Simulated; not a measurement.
# NH3, PBE: a self-consistent calculation at fixed positions

Program: an electronic-structure code (development build), plane waves with its own PAW datasets. The system is an isolated atom, molecule or cluster in a periodic box.

## Input

Lengths are in Å, energies in eV and positions fractional. Keys for the starting density, mixing and convergence are left out.

```yaml
crystal:
  lattice:
    - [10.290836, 0.0, 0.0]
    - [0.0, 10.48652, 0.0]
    - [0.0, 0.0, 9.938878]
  atoms:
    - { symbol: "N", position: [0.468552095, 0.496911712, 0.513743639] }
    - { symbol: H, position: [0.435700095, 0.427569668, 0.453652328] }
    - { symbol: H, position: [0.480972182, 0.572430332, 0.45112921] }
    - { symbol: H, position: [0.564299905, 0.46628145, 0.54887079] }
kpoints:
  mp_grid: { grid: [1, 1, 1], shift: [0.0, 0.0, 0.0] }
magnetization:
  spin_polarized: false
scf:
  occupations: { method: fermi_dirac, width: 0.0589 }
  lower_state_search: "off"
hamiltonian:
  pseudopotentials: { kind: paw }
  xc: pbe
basis:
  ecutwfc: 420
```

## Result

- Free energy: -432.5255 eV per cell, -108.1314 eV per atom (its zero depends on the PAW datasets)
- Energy extrapolated to zero smearing: -432.5255 eV per cell
- Valence electrons: 8
- k-points at the start of the run: 1
- Spin: not polarised

Electrons near each atom are the smooth valence density's integral over a sphere (radii in Å: N 1.02, H 0.66). The spheres may overlap, only waves up to 11 Å⁻¹ are summed, and the values aren't ionic charges.

| Atom | Electrons |
|---|---|
| N 1 | 5.38 |
| H 2 | 1.00 |
| H 3 | 0.97 |
| H 4 | 0.83 |

Long-wave Fourier components of the smooth valence density, as its integral over the cell times exp(-iG·r), in electrons:

| h k l | d, Å | Re | Im |
|---|---|---|---|
| 0 1 0 | 10.486 | -7.54 | -0.26 |
| 1 0 0 | 10.291 | -7.44 | -1.16 |
| 0 0 1 | 9.939 | -7.52 | 0.27 |
| 1 1 0 | 7.345 | 6.99 | 1.31 |
| 1 -1 0 | 7.345 | 7.05 | 0.87 |
| 0 1 1 | 7.214 | 7.14 | -0.05 |
| 0 1 -1 | 7.214 | 7.05 | 0.54 |
| 1 0 1 | 7.149 | 6.96 | 0.86 |
| 1 0 -1 | 7.149 | 7.05 | 1.34 |
| 1 1 1 | 5.907 | -6.59 | -0.94 |
| 1 1 -1 | 5.907 | -6.57 | -1.54 |
| 1 -1 1 | 5.907 | -6.57 | -0.60 |
| 1 -1 -1 | 5.907 | -6.73 | -1.06 |
| 0 2 0 | 5.243 | 6.33 | 0.46 |

This state isn't known to be the ground state.
